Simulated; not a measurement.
# B4Be8O12F4, r2SCAN: a self-consistent calculation at fixed positions

Program: an electronic-structure code (development build), plane waves with its own PAW datasets. The cell is a slab in vacuum. It was generated, and needn't be a real material.

## Input

Lengths are in Å, energies in eV and positions fractional. Keys for the starting density, mixing and convergence are left out.

```yaml
crystal:
  lattice:
    - [4.368495, 0.0, 0.0]
    - [-2.232067, -3.941959, 0.0]
    - [0.0, 0.0, 24.481425]
  atoms:
    - { symbol: B, position: [0.296959, 0.689568, 0.055939] }
    - { symbol: B, position: [0.593689, 0.314347, 0.411436] }
    - { symbol: B, position: [0.948174, 0.008778, 0.23201] }
    - { symbol: B, position: [0.2498, 0.634677, 0.588299] }
    - { symbol: Be, position: [0.627205, 0.351898, 0.075697] }
    - { symbol: Be, position: [0.924828, 0.976256, 0.433717] }
    - { symbol: Be, position: [0.968764, 0.029836, 0.033084] }
    - { symbol: Be, position: [0.265556, 0.662683, 0.388361] }
    - { symbol: Be, position: [0.620412, 0.350137, 0.212406] }
    - { symbol: Be, position: [0.917614, 0.967322, 0.567777] }
    - { symbol: Be, position: [0.278246, 0.667878, 0.255075] }
    - { symbol: Be, position: [0.578771, 0.301167, 0.612314] }
    - { symbol: O, position: [0.297469, 0.997326, 0.055118] }
    - { symbol: O, position: [0.600398, 0.622682, 0.411941] }
    - { symbol: O, position: [0.600285, 0.692996, 0.056522] }
    - { symbol: O, position: [0.910326, 0.319463, 0.411358] }
    - { symbol: O, position: [0.985061, 0.377983, 0.054834] }
    - { symbol: O, position: [0.283972, 0.008856, 0.410693] }
    - { symbol: O, position: [0.943354, 0.689941, 0.233715] }
    - { symbol: O, position: [0.250571, 0.325887, 0.590889] }
    - { symbol: O, position: [0.646698, 0.013686, 0.233847] }
    - { symbol: O, position: [0.938328, 0.637215, 0.588099] }
    - { symbol: O, position: [0.251772, 0.30916, 0.231438] }
    - { symbol: O, position: [0.553086, 0.935492, 0.587761] }
    - { symbol: F, position: [0.627022, 0.354726, 0.14577] }
    - { symbol: F, position: [0.92209, 0.974195, 0.500387] }
    - { symbol: F, position: [0.273357, 0.667624, 0.323559] }
    - { symbol: F, position: [0.569372, 0.282226, 0.677305] }
kpoints:
  mp_grid: { grid: [5, 5, 1], shift: [0.0, 0.0, 0.0] }
magnetization:
  spin_polarized: false
scf:
  occupations: { method: fermi_dirac }
  lower_state_search: "off"
hamiltonian:
  pseudopotentials: { kind: paw }
  xc: r2scan
basis:
  ecutwfc: 500
```

## Result

- Free energy: -11471.0602 eV per cell, -409.6807 eV per atom (its zero depends on the PAW datasets)
- Energy extrapolated to zero smearing: -11470.9899 eV per cell
- Valence electrons: 128
- k-points at the start of the run: 13
- Spin: not polarised

Electrons near each atom are the smooth valence density's integral over a sphere (radii in Å: B 1.15, Be 1.31, O 0.95, F 0.96). The spheres may overlap, only waves up to 11 Å⁻¹ are summed, and the values aren't ionic charges.

| Atom | Electrons |
|---|---|
| B 1 | 5.40 |
| B 2 | 5.28 |
| B 3 | 5.38 |
| B 4 | 5.33 |
| Be 5 | 4.18 |
| Be 6 | 4.42 |
| Be 7 | 3.48 |
| Be 8 | 4.43 |
| Be 9 | 4.64 |
| Be 10 | 4.41 |
| Be 11 | 4.06 |
| Be 12 | 4.43 |
| O 13 | 6.02 |
| O 14 | 6.02 |
| O 15 | 6.05 |
| O 16 | 6.01 |
| O 17 | 6.01 |
| O 18 | 6.04 |
| O 19 | 6.01 |
| O 20 | 6.00 |
| O 21 | 6.05 |
| O 22 | 6.02 |
| O 23 | 6.05 |
| O 24 | 6.03 |
| F 25 | 6.80 |
| F 26 | 6.81 |
| F 27 | 6.81 |
| F 28 | 6.67 |

Long-wave Fourier components of the smooth valence density, as the integral over the cell of the density times exp(-iG·r), in electrons:

| h k l | d, Å | Re | Im |
|---|---|---|---|
| 0 0 1 | 24.481 | -25.2 | -38.4 |
| 0 0 2 | 12.241 | 12.5 | -27.2 |
| 0 0 3 | 8.161 | 9.23 | -0.87 |
| 0 0 4 | 6.120 | -5.71 | -8.71 |
| 0 0 5 | 4.896 | 27.4 | -30.4 |
| 0 0 6 | 4.080 | -38.2 | -23.2 |
| 0 1 0 | 3.942 | -3.08 | -3.14 |
| 0 1 1 | 3.892 | -0.24 | 0.49 |
| 0 1 -1 | 3.892 | -9.59 | -4.72 |
| 1 -1 0 | 3.841 | -2.86 | -4.89 |
| 1 0 0 | 3.801 | -5.38 | 1.57 |
| 1 -1 1 | 3.794 | -0.54 | -0.43 |
| 1 -1 -1 | 3.794 | -7.02 | -4.46 |
| 1 0 1 | 3.756 | -6.50 | -1.77 |

This state isn't known to be the ground state.
